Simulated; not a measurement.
# K2H8Al2, PBE: a self-consistent calculation at fixed positions

Program: an electronic-structure code (development build), plane waves with its own PAW datasets. The cell is strained, with displaced atoms. It was generated, and needn't be a real material.

## Input

Lengths are in Å, energies in eV and positions fractional. Keys for the starting density, mixing and convergence are left out.

```yaml
crystal:
  lattice:
    - [0.070816, 5.56908, -0.20228]
    - [5.684186, 0.070816, 0.049814]
    - [2.819554, 3.055254, -6.504528]
  atoms:
    - { symbol: K, position: [0.352527, 0.131491, 0.75613] }
    - { symbol: K, position: [0.640522, 0.844203, 0.249088] }
    - { symbol: H, position: [0.874068, 0.789049, 0.915382] }
    - { symbol: H, position: [0.280408, 0.170007, 0.441616] }
    - { symbol: H, position: [0.705411, 0.258408, 0.906768] }
    - { symbol: H, position: [0.788672, 0.44219, 0.394376] }
    - { symbol: H, position: [0.153002, 0.212171, 0.062321] }
    - { symbol: H, position: [0.677695, 0.779373, 0.587245] }
    - { symbol: H, position: [0.306704, 0.701041, 0.097901] }
    - { symbol: H, position: [0.241054, 0.596483, 0.572548] }
    - { symbol: Al, position: [0.865237, 0.620292, 0.766448] }
    - { symbol: Al, position: [0.139407, 0.368288, 0.239216] }
kpoints:
  mp_grid: { grid: [4, 4, 3], shift: [0.0, 0.0, 0.0] }
magnetization:
  spin_polarized: false
scf:
  occupations: { method: fermi_dirac }
  lower_state_search: "off"
hamiltonian:
  pseudopotentials: { kind: paw }
  xc: pbe
basis:
  ecutwfc: 420
```

## Result

- Free energy: -4276.9474 eV per cell, -356.4123 eV per atom (its zero depends on the PAW datasets)
- Energy extrapolated to zero smearing: -4276.9474 eV per cell
- Valence electrons: 32
- k-points at the start of the run: 26
- Spin: not polarised

Electrons near each atom are the smooth valence density's integral over a sphere (radii in Å: K 1.40, H 0.66, Al 1.40). The spheres may overlap, only waves up to 11 Å⁻¹ are summed, and the values aren't ionic charges.

| Atom | Electrons |
|---|---|
| K 1 | 7.83 |
| K 2 | 7.84 |
| H 3 | 0.65 |
| H 4 | 0.59 |
| H 5 | 0.60 |
| H 6 | 0.61 |
| H 7 | 0.63 |
| H 8 | 0.59 |
| H 9 | 0.63 |
| H 10 | 0.60 |
| Al 11 | 1.78 |
| Al 12 | 1.82 |

Long-wave Fourier components of the smooth valence density, as its integral over the cell times exp(-iG·r), in electrons:

| h k l | d, Å | Re | Im |
|---|---|---|---|
| 0 0 1 | 6.415 | 0.55 | 0.07 |
| 1 0 1 | 5.241 | 8.06 | 0.20 |
| 0 1 0 | 5.233 | 5.45 | 0.85 |
| 0 1 1 | 5.159 | 8.71 | 0.56 |
| 1 0 0 | 4.968 | -6.26 | -0.42 |
| 1 1 1 | 4.026 | -0.37 | 0.58 |
| 1 -1 0 | 3.922 | 3.36 | -0.09 |
| 1 0 2 | 3.516 | 3.84 | -0.15 |
| 1 1 2 | 3.472 | 12.2 | 0.56 |
| 0 1 -1 | 3.449 | -6.03 | -1.32 |
| 1 -1 1 | 3.447 | 11.8 | -0.52 |
| 0 1 2 | 3.386 | -3.74 | -0.33 |
| 1 1 0 | 3.351 | -12.7 | -1.44 |
| 1 0 -1 | 3.275 | -5.79 | -0.10 |

This state isn't known to be the ground state.
